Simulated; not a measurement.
# K4C2S8Au2, revPBE: a self-consistent calculation at fixed positions

Program: an electronic-structure code (development build), plane waves with its own PAW datasets. The cell is a known structure type with other elements put in, at an estimated volume. It was generated, and needn't be a real material.

## Input

Lengths are in Å, energies in eV and positions fractional. Keys for the starting density, mixing and convergence are left out.

```yaml
crystal:
  lattice:
    - [6.429093, 0.0, 0.0]
    - [0.0, 6.656689, 0.0]
    - [-0.438132, 0.0, 9.325104]
  atoms:
    - { symbol: K, position: [0.457, 0.25, 0.8346] }
    - { symbol: K, position: [0.543, 0.75, 0.1654] }
    - { symbol: C, position: [0.2669, 0.25, 0.2804] }
    - { symbol: C, position: [0.7331, 0.75, 0.7196] }
    - { symbol: S, position: [0.307, 0.25, 0.4939] }
    - { symbol: S, position: [0.693, 0.75, 0.5061] }
    - { symbol: S, position: [0.9061, 0.0054, 0.7622] }
    - { symbol: S, position: [0.0939, 0.5054, 0.2378] }
    - { symbol: S, position: [0.0939, 0.9946, 0.2378] }
    - { symbol: S, position: [0.9061, 0.4946, 0.7622] }
    - { symbol: Au, position: [0.0, 0.5, 0.0] }
    - { symbol: Au, position: [0.0, 0.0, 0.0] }
    - { symbol: K, position: [0.7959, 0.25, 0.4641] }
    - { symbol: K, position: [0.2041, 0.75, 0.5359] }
    - { symbol: S, position: [0.528, 0.25, 0.1738] }
    - { symbol: S, position: [0.472, 0.75, 0.8262] }
kpoints:
  mp_grid: { grid: [3, 3, 2], shift: [0.5, 0.5, 0.5] }
magnetization:
  spin_polarized: false
scf:
  occupations: { method: fermi_dirac }
  lower_state_search: "off"
hamiltonian:
  pseudopotentials: { kind: paw }
  xc: revpbe
basis:
  ecutwfc: 420
```

## Result

- Free energy: -40225.8082 eV per cell, -2514.1130 eV per atom (its zero depends on the PAW datasets)
- Energy extrapolated to zero smearing: -40225.6277 eV per cell
- Valence electrons: 130
- k-points at the start of the run: 6
- Spin: not polarised

Electrons near each atom are the smooth valence density's integral over a sphere (radii in Å: K 1.40, C 1.06, S 1.32, Au 1.40). The spheres may overlap, only waves up to 11 Å⁻¹ are summed, and the values aren't ionic charges.

| Atom | Electrons |
|---|---|
| K 1 | 7.82 |
| K 2 | 7.82 |
| C 3 | 3.51 |
| C 4 | 3.51 |
| S 5 | 5.24 |
| S 6 | 5.24 |
| S 7 | 5.35 |
| S 8 | 5.35 |
| S 9 | 5.35 |
| S 10 | 5.35 |
| Au 11 | 17.96 |
| Au 12 | 17.96 |
| K 13 | 7.85 |
| K 14 | 7.85 |
| S 15 | 5.24 |
| S 16 | 5.24 |

Long-wave Fourier components of the smooth valence density, as its integral over the cell times exp(-iG·r), in electrons:

| h k l | d, Å | Re | Im |
|---|---|---|---|
| 0 0 1 | 9.325 | 22.4 | 0.00 |
| 1 0 0 | 6.422 | 25.8 | 0.00 |
| 0 1 1 | 5.418 | -5.48 | 0.00 |
| 0 1 -1 | 5.418 | 5.48 | 0.00 |
| 1 0 -1 | 5.409 | 30.8 | 0.00 |
| 1 0 1 | 5.177 | 12.4 | 0.00 |
| 0 0 2 | 4.663 | 17.7 | 0.00 |
| 1 1 0 | 4.622 | -2.74 | 0.00 |
| 1 -1 0 | 4.622 | 2.74 | 0.00 |
| 1 1 -1 | 4.198 | -1.25 | 0.00 |
| 1 -1 -1 | 4.198 | 1.25 | 0.00 |
| 1 1 1 | 4.087 | -7.85 | 0.00 |
| 1 -1 1 | 4.087 | 7.85 | 0.00 |
| 1 0 -2 | 3.860 | 27.1 | 0.00 |

This state isn't known to be the ground state.
